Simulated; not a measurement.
# Lu2SnC, a composed functional: a self-consistent calculation at fixed positions

Program: an electronic-structure code (development build), plane waves with its own PAW datasets. The cell is a crystal's, with a point defect. It was generated, and needn't be a real material.

## Input

Lengths are in Å, energies in eV and positions fractional. Keys for the starting density, mixing and convergence are left out.

```yaml
crystal:
  lattice:
    - [-5.548055, 2.773581, 2.789756]
    - [2.770929, 0.007476, 2.776083]
    - [2.782066, 2.793319, -0.003661]
  atoms:
    - { symbol: Lu, position: [0.996338, 0.940262, 0.965031] }
    - { symbol: Lu, position: [0.504576, 0.48835, 0.485888] }
    - { symbol: Sn, position: [0.302885, 0.73067, 0.768914] }
    - { symbol: C, position: [0.73449, 0.248082, 0.365429] }
kpoints:
  mp_grid: { grid: [3, 5, 5], shift: [0.0, 0.0, 0.5] }
magnetization:
  spin_polarized: false
scf:
  occupations: { method: fermi_dirac }
  lower_state_search: "off"
hamiltonian:
  pseudopotentials: { kind: paw }
  xc: { exchange: r2scan, correlation: pbesol }
basis:
  ecutwfc: 500
```

## Result

- Free energy: -35809.3716 eV per cell, -8952.3429 eV per atom (its zero depends on the PAW datasets)
- Energy extrapolated to zero smearing: -35809.3243 eV per cell
- Valence electrons: 68
- k-points at the start of the run: 38
- Spin: not polarised

Electrons near each atom are the smooth valence density's integral over a sphere (radii in Å: Lu 1.40, Sn 1.40, C 1.06). The spheres may overlap, only waves up to 11 Å⁻¹ are summed, and the values aren't ionic charges.

| Atom | Electrons |
|---|---|
| Lu 1 | 22.76 |
| Lu 2 | 23.19 |
| Sn 3 | 12.80 |
| C 4 | 3.44 |

Long-wave Fourier components of the smooth valence density, as the integral over the cell of the density times exp(-iG·r), in electrons:

| h k l | d, Å | Re | Im |
|---|---|---|---|
| 1 0 0 | 6.419 | -4.43 | -6.78 |
| 0 0 1 | 3.364 | -1.20 | 9.26 |
| 1 -1 -1 | 3.351 | 2.33 | 0.21 |
| 0 1 0 | 3.349 | -2.36 | 11.5 |
| 1 0 -1 | 3.219 | 24.9 | -5.68 |
| 0 1 1 | 3.213 | 21.8 | 14.6 |
| 2 0 0 | 3.209 | 26.2 | 4.66 |
| 1 -1 0 | 3.202 | 24.1 | -4.36 |
| 1 0 1 | 2.787 | 40.9 | 0.26 |
| 1 1 0 | 2.780 | 41.1 | 5.71 |
| 2 -1 -1 | 2.775 | 37.2 | -15.1 |
| 1 1 1 | 2.555 | -1.60 | 11.9 |
| 2 0 -1 | 2.555 | 5.07 | 4.38 |
| 2 -1 0 | 2.545 | 4.54 | 0.06 |

This state isn't known to be the ground state.
